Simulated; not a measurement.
# Mg2Sb2Sr, r2SCAN: a self-consistent calculation at fixed positions

Program: an electronic-structure code (development build), plane waves with its own PAW datasets. The cell is strained, with displaced atoms. It was generated, and needn't be a real material.

## Input

Lengths are in Å, energies in eV and positions fractional. Keys for the starting density, mixing and convergence are left out.

```yaml
crystal:
  lattice:
    - [4.762741, 0.007016, 0.022299]
    - [-2.375295, 4.063872, -0.052056]
    - [0.03715, -0.078691, 7.792438]
  atoms:
    - { symbol: Mg, position: [0.32498, 0.664958, 0.628538] }
    - { symbol: Mg, position: [0.663589, 0.342775, 0.378605] }
    - { symbol: Sb, position: [0.375112, 0.699697, 0.255525] }
    - { symbol: Sb, position: [0.658657, 0.341147, 0.728774] }
    - { symbol: Sr, position: [0.977127, 0.982208, 0.013298] }
kpoints:
  mp_grid: { grid: [5, 5, 3], shift: [0.5, 0.0, 0.5] }
magnetization:
  spin_polarized: false
scf:
  occupations: { method: fermi_dirac, width: 0.0101 }
  lower_state_search: "off"
hamiltonian:
  pseudopotentials: { kind: paw }
  xc: r2scan
basis:
  ecutwfc: 500
```

## Result

- Free energy: -20410.6714 eV per cell, -4082.1343 eV per atom (its zero depends on the PAW datasets)
- Energy extrapolated to zero smearing: -20410.6714 eV per cell
- Valence electrons: 60
- k-points at the start of the run: 38
- Spin: not polarised

Electrons near each atom are the smooth valence density's integral over a sphere (radii in Å: Mg 1.40, Sb 1.40, Sr 1.40). The spheres may overlap, only waves up to 11 Å⁻¹ are summed, and the values aren't ionic charges.

| Atom | Electrons |
|---|---|
| Mg 1 | 8.87 |
| Mg 2 | 8.91 |
| Sb 3 | 13.32 |
| Sb 4 | 13.32 |
| Sr 5 | 7.99 |

Long-wave Fourier components of the smooth valence density, as the integral over the cell of the density times exp(-iG·r), in electrons:

| h k l | d, Å | Re | Im |
|---|---|---|---|
| 0 0 1 | 7.791 | -6.88 | -0.53 |
| 1 0 0 | 4.115 | -15.6 | 2.13 |
| 1 -1 0 | 4.104 | -11.1 | -0.48 |
| 0 1 0 | 4.067 | -11.8 | 2.13 |
| 0 0 2 | 3.896 | -15.4 | -3.12 |
| 1 -1 1 | 3.659 | 20.9 | 0.95 |
| 1 0 -1 | 3.642 | 18.2 | -1.66 |
| 1 0 1 | 3.636 | 5.32 | 1.38 |
| 0 1 -1 | 3.635 | 2.72 | 4.25 |
| 1 -1 -1 | 3.604 | 2.29 | 2.34 |
| 0 1 1 | 3.576 | 21.2 | -1.19 |
| 1 -1 2 | 2.852 | 21.0 | 0.15 |
| 0 1 -2 | 2.842 | 1.96 | -1.26 |
| 1 0 -2 | 2.832 | 24.2 | 0.59 |

This state isn't known to be the ground state.
